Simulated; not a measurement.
# Sr2CrO2Cl2, PBE: a self-consistent calculation at fixed positions

Program: an electronic-structure code (development build), plane waves with its own PAW datasets. The cell is a known structure type with other elements put in, at an estimated volume. It was generated, and needn't be a real material.

## Input

Lengths are in Å, energies in eV and positions fractional. Keys for the starting density, mixing and convergence are left out.

```yaml
crystal:
  lattice:
    - [0.0, 3.983805, 0.0]
    - [3.983805, 0.0, 0.0]
    - [1.991903, 1.991903, -7.826298]
  atoms:
    - { symbol: Sr, position: [0.3922, 0.3922, 0.2156] }
    - { symbol: Sr, position: [0.6078, 0.6078, 0.7844] }
    - { symbol: Cr, position: [0.0, 0.0, 0.0] }
    - { symbol: O, position: [0.5, 0.0, 0.0] }
    - { symbol: O, position: [0.0, 0.5, 0.0] }
    - { symbol: Cl, position: [0.1832, 0.1832, 0.6336] }
    - { symbol: Cl, position: [0.8168, 0.8168, 0.3664] }
kpoints:
  mp_grid: { grid: [5, 5, 3], shift: [0.5, 0.5, 0.5] }
magnetization:
  spin_polarized: true
  magnetic_field: -3.41
scf:
  occupations: { method: fermi_dirac }
hamiltonian:
  pseudopotentials: { kind: paw }
  xc: pbe
basis:
  ecutwfc: 420
```

## Result

- Free energy: -13770.9363 eV per cell, -1967.2766 eV per atom (its zero depends on the PAW datasets)
- Energy extrapolated to zero smearing: -13770.9351 eV per cell
- Valence electrons: 60
- k-points at the start of the run: 24
- Spin: collinear
- Total spin moment of the cell: about -4.0 μB

Electrons near each atom are the smooth valence density's integral over a sphere (radii in Å: Sr 1.40, Cr 1.40, O 0.95, Cl 1.28). The spheres may overlap, only waves up to 11 Å⁻¹ are summed, and the values aren't ionic charges. The spin moments are the program's own, from other spheres that don't overlap.

| Atom | Electrons | Spin moment, μB |
|---|---|---|
| Sr 1 | 8.08 | -0.01 |
| Sr 2 | 8.08 | -0.01 |
| Cr 3 | 13.79 | -2.85 |
| O 4 | 5.73 | -0.04 |
| O 5 | 5.73 | -0.04 |
| Cl 6 | 6.26 | -0.04 |
| Cl 7 | 6.26 | -0.04 |

Long-wave Fourier components of the smooth valence density, as its integral over the cell times exp(-iG·r), in electrons:

| h k l | d, Å | Re | Im |
|---|---|---|---|
| 0 0 1 | 7.826 | 19.9 | 0.00 |
| 0 0 2 | 3.913 | 9.24 | 0.00 |
| 0 1 1 | 3.861 | 5.24 | 0.00 |
| 1 0 1 | 3.861 | 5.24 | 0.00 |
| 0 1 0 | 3.861 | 5.24 | 0.00 |
| 1 0 0 | 3.861 | 5.24 | 0.00 |
| 0 1 2 | 3.166 | 6.79 | 0.00 |
| 0 1 -1 | 3.166 | 6.79 | 0.00 |
| 1 0 2 | 3.166 | 6.79 | 0.00 |
| 1 0 -1 | 3.166 | 6.79 | 0.00 |
| 1 1 1 | 2.817 | 15.4 | 0.00 |
| 1 -1 0 | 2.817 | 15.4 | 0.00 |
| 1 1 0 | 2.651 | -1.82 | 0.00 |
| 1 1 2 | 2.651 | -1.82 | 0.00 |

This state isn't known to be the ground state.
